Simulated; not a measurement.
# O4Au2Rb2La3, LDA: a self-consistent calculation at fixed positions

Program: an electronic-structure code (development build), plane waves with its own PAW datasets. The cell is a crystal's, with a point defect. It was generated, and needn't be a real material.

## Input

Lengths are in Å, energies in eV and positions fractional. Keys for the starting density, mixing and convergence are left out.

```yaml
crystal:
  lattice:
    - [10.413701, -0.159398, 0.213605]
    - [-0.089758, 6.248103, 0.048787]
    - [0.087924, 0.035662, 4.173606]
  atoms:
    - { symbol: O, position: [0.653691, 0.32578, 0.45555] }
    - { symbol: O, position: [0.339008, 0.725587, 0.488107] }
    - { symbol: O, position: [0.160651, 0.231395, 0.01774] }
    - { symbol: O, position: [0.849611, 0.761948, 0.0217] }
    - { symbol: Au, position: [0.498642, 0.51537, 0.472369] }
    - { symbol: Au, position: [0.018691, 0.981926, 0.026288] }
    - { symbol: Rb, position: [0.50806, 0.00326, 0.976459] }
    - { symbol: Rb, position: [0.994433, 0.527009, 0.542897] }
    - { symbol: La, position: [0.736389, 0.410276, 0.979244] }
    - { symbol: La, position: [0.28327, 0.595988, 0.00905] }
    - { symbol: La, position: [0.770436, 0.914828, 0.53566] }
kpoints:
  mp_grid: { grid: [2, 3, 4], shift: [0.5, 0.5, 0.5] }
magnetization:
  spin_polarized: false
scf:
  occupations: { method: fermi_dirac }
  lower_state_search: "off"
hamiltonian:
  pseudopotentials: { kind: paw }
  xc: lda
basis:
  ecutwfc: 420
```

## Result

- Free energy: -52523.1617 eV per cell, -4774.8329 eV per atom (its zero depends on the PAW datasets)
- Energy extrapolated to zero smearing: -52523.0350 eV per cell
- Valence electrons: 113
- k-points at the start of the run: 12
- Spin: not polarised

Electrons near each atom are the smooth valence density's integral over a sphere (radii in Å: O 0.95, Au 1.40, Rb 1.40, La 1.40). The spheres may overlap, only waves up to 11 Å⁻¹ are summed, and the values aren't ionic charges.

| Atom | Electrons |
|---|---|
| O 1 | 5.66 |
| O 2 | 5.61 |
| O 3 | 5.44 |
| O 4 | 5.59 |
| Au 5 | 17.96 |
| Au 6 | 17.75 |
| Rb 7 | 7.49 |
| Rb 8 | 7.50 |
| La 9 | 8.41 |
| La 10 | 8.27 |
| La 11 | 8.27 |

Long-wave Fourier components of the smooth valence density, as its integral over the cell times exp(-iG·r), in electrons:

| h k l | d, Å | Re | Im |
|---|---|---|---|
| 1 0 0 | 10.403 | -1.61 | 8.02 |
| 0 1 0 | 6.245 | -9.02 | 9.58 |
| 1 -1 0 | 5.427 | 20.1 | 1.42 |
| 1 1 0 | 5.285 | 28.0 | 4.40 |
| 2 0 0 | 5.202 | 14.7 | -0.03 |
| 0 0 1 | 4.170 | 6.70 | -3.80 |
| 2 -1 0 | 4.058 | 25.6 | -4.00 |
| 2 1 0 | 3.939 | -15.8 | -1.85 |
| 1 0 1 | 3.928 | 23.9 | -5.47 |
| 1 0 -1 | 3.816 | 27.3 | -7.73 |
| 0 1 1 | 3.496 | 25.7 | -2.94 |
| 3 0 0 | 3.468 | 1.58 | -7.61 |
| 0 1 -1 | 3.441 | 26.5 | -4.31 |
| 1 1 1 | 3.333 | -8.67 | -9.58 |

This state isn't known to be the ground state.
